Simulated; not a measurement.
# SbRh2O6Dy, r2SCAN: a self-consistent calculation at fixed positions

Program: an electronic-structure code (development build), plane waves with its own PAW datasets. The cell is a known structure type with other elements put in, at an estimated volume. It was generated, and needn't be a real material.

## Input

Lengths are in Å, energies in eV and positions fractional. Keys for the starting density, mixing and convergence are left out.

```yaml
crystal:
  lattice:
    - [0.0, 3.76671936, 3.76671936]
    - [3.76671936, 0.0, 3.76671936]
    - [3.76671936, 3.76671936, 0.0]
  atoms:
    - { symbol: Sb, position: [0.0, 0.0, 0.0] }
    - { symbol: Rh, position: [0.25, 0.25, 0.25] }
    - { symbol: Rh, position: [0.75, 0.75, 0.75] }
    - { symbol: O, position: [0.765, 0.235, 0.235] }
    - { symbol: O, position: [0.235, 0.765, 0.235] }
    - { symbol: O, position: [0.235, 0.765, 0.765] }
    - { symbol: O, position: [0.765, 0.235, 0.765] }
    - { symbol: O, position: [0.235, 0.235, 0.765] }
    - { symbol: O, position: [0.765, 0.765, 0.235] }
    - { symbol: Dy, position: [0.5, 0.5, 0.5] }
kpoints:
  mp_grid: { grid: [4, 4, 4], shift: [0.0, 0.0, 0.0] }
magnetization:
  spin_polarized: true
scf:
  occupations: { method: fermi_dirac }
hamiltonian:
  pseudopotentials: { kind: paw }
  xc: r2scan
basis:
  ecutwfc: 500
```

## Result

- Free energy: -33349.0083 eV per cell, -3334.9008 eV per atom (its zero depends on the PAW datasets)
- Energy extrapolated to zero smearing: -33348.9363 eV per cell
- Valence electrons: 105
- k-points at the start of the run: 8
- Spin: collinear
- Total spin moment of the cell: about -11.0 μB

Electrons near each atom are the smooth valence density's integral over a sphere (radii in Å: Sb 1.40, Rh 1.40, O 0.95, Dy 1.40). The spheres may overlap, only waves up to 11 Å⁻¹ are summed, and the values aren't ionic charges. The spin moments are the program's own, from other spheres that don't overlap.

| Atom | Electrons | Spin moment, μB |
|---|---|---|
| Sb 1 | 16.57 | -0.01 |
| Rh 2 | 15.58 | -2.08 |
| Rh 3 | 15.58 | -2.08 |
| O 4 | 5.97 | -0.19 |
| O 5 | 5.97 | -0.19 |
| O 6 | 5.97 | -0.19 |
| O 7 | 5.97 | -0.19 |
| O 8 | 5.97 | -0.19 |
| O 9 | 5.97 | -0.19 |
| Dy 10 | 18.98 | -5.29 |

Long-wave Fourier components of the smooth valence density, as its integral over the cell times exp(-iG·r), in electrons:

| h k l | d, Å | Re | Im |
|---|---|---|---|
| 0 0 1 | 4.349 | -1.39 | 0.00 |
| 0 1 0 | 4.349 | -1.39 | 0.00 |
| 1 0 0 | 4.349 | -1.39 | 0.00 |
| 1 1 1 | 4.349 | -1.39 | 0.00 |
| 0 1 1 | 3.767 | 10.1 | 0.00 |
| 1 0 1 | 3.767 | 10.1 | 0.00 |
| 1 1 0 | 3.767 | 10.1 | 0.00 |
| 0 1 -1 | 2.663 | 30.4 | 0.00 |
| 1 0 -1 | 2.663 | 30.4 | 0.00 |
| 1 1 2 | 2.663 | 30.4 | 0.00 |
| 1 2 1 | 2.663 | 30.4 | 0.00 |
| 1 -1 0 | 2.663 | 30.4 | 0.00 |
| 2 1 1 | 2.663 | 30.4 | 0.00 |
| 0 1 2 | 2.271 | -3.51 | 0.00 |

This state isn't known to be the ground state. An open f shell has many self-consistent states, and a run often ends in a higher one.
